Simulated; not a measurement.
# DyN2, a composed functional: a self-consistent calculation at fixed positions

Program: an electronic-structure code (development build), plane waves with its own PAW datasets. The system is an isolated atom, molecule or cluster in a periodic box.

## Input

Lengths are in Å, energies in eV and positions fractional. Keys for the starting density, mixing and convergence are left out.

```yaml
crystal:
  lattice:
    - [10.473115, 0.0, 0.0]
    - [0.0, 10.809416, 0.0]
    - [0.0, 0.0, 12.009419]
  atoms:
    - { symbol: Dy, position: [0.565448861, 0.578968533, 0.51148677] }
    - { symbol: "N", position: [0.560887541, 0.421031467, 0.621038772] }
    - { symbol: "N", position: [0.434551139, 0.563233435, 0.378961228] }
kpoints:
  mp_grid: { grid: [1, 1, 1], shift: [0.0, 0.0, 0.0] }
magnetization:
  spin_polarized: false
scf:
  occupations: { method: fermi_dirac }
  lower_state_search: "off"
hamiltonian:
  pseudopotentials: { kind: paw }
  xc:
    exchange: { pbe: { weight: 1.0, kappa: 0.633, mu: 0.1301 } }
    correlation: { pbe: { weight: 1.0, beta: 0.0623 } }
basis:
  ecutwfc: 420
```

## Result

- Free energy: -11236.1951 eV per cell, -3745.3984 eV per atom (its zero depends on the PAW datasets)
- Energy extrapolated to zero smearing: -11235.8108 eV per cell
- Valence electrons: 30
- k-points at the start of the run: 1
- Spin: not polarised

Electrons near each atom are the smooth valence density's integral over a sphere (radii in Å: Dy 1.40, N 1.02). The spheres may overlap, only waves up to 11 Å⁻¹ are summed, and the values aren't ionic charges.

| Atom | Electrons |
|---|---|
| Dy 1 | 18.14 |
| N 2 | 4.35 |
| N 3 | 4.38 |

Long-wave Fourier components of the smooth valence density, as its integral over the cell times exp(-iG·r), in electrons:

| h k l | d, Å | Re | Im |
|---|---|---|---|
| 0 0 1 | 12.009 | -26.1 | 1.31 |
| 0 1 0 | 10.809 | -25.7 | 8.19 |
| 1 0 0 | 10.473 | -26.5 | 7.12 |
| 0 1 1 | 8.034 | 24.8 | -9.08 |
| 0 1 -1 | 8.034 | 19.8 | -7.06 |
| 1 0 1 | 7.893 | 19.8 | -8.09 |
| 1 0 -1 | 7.893 | 26.3 | -5.77 |
| 1 1 0 | 7.522 | 21.1 | -13.2 |
| 1 -1 0 | 7.522 | 24.3 | 1.26 |
| 1 1 1 | 6.375 | -17.1 | 13.7 |
| 1 1 -1 | 6.375 | -18.3 | 12.3 |
| 1 -1 1 | 6.375 | -16.8 | -0.23 |
| 1 -1 -1 | 6.375 | -26.8 | -2.36 |
| 0 0 2 | 6.005 | 17.2 | -2.40 |

This state isn't known to be the ground state.
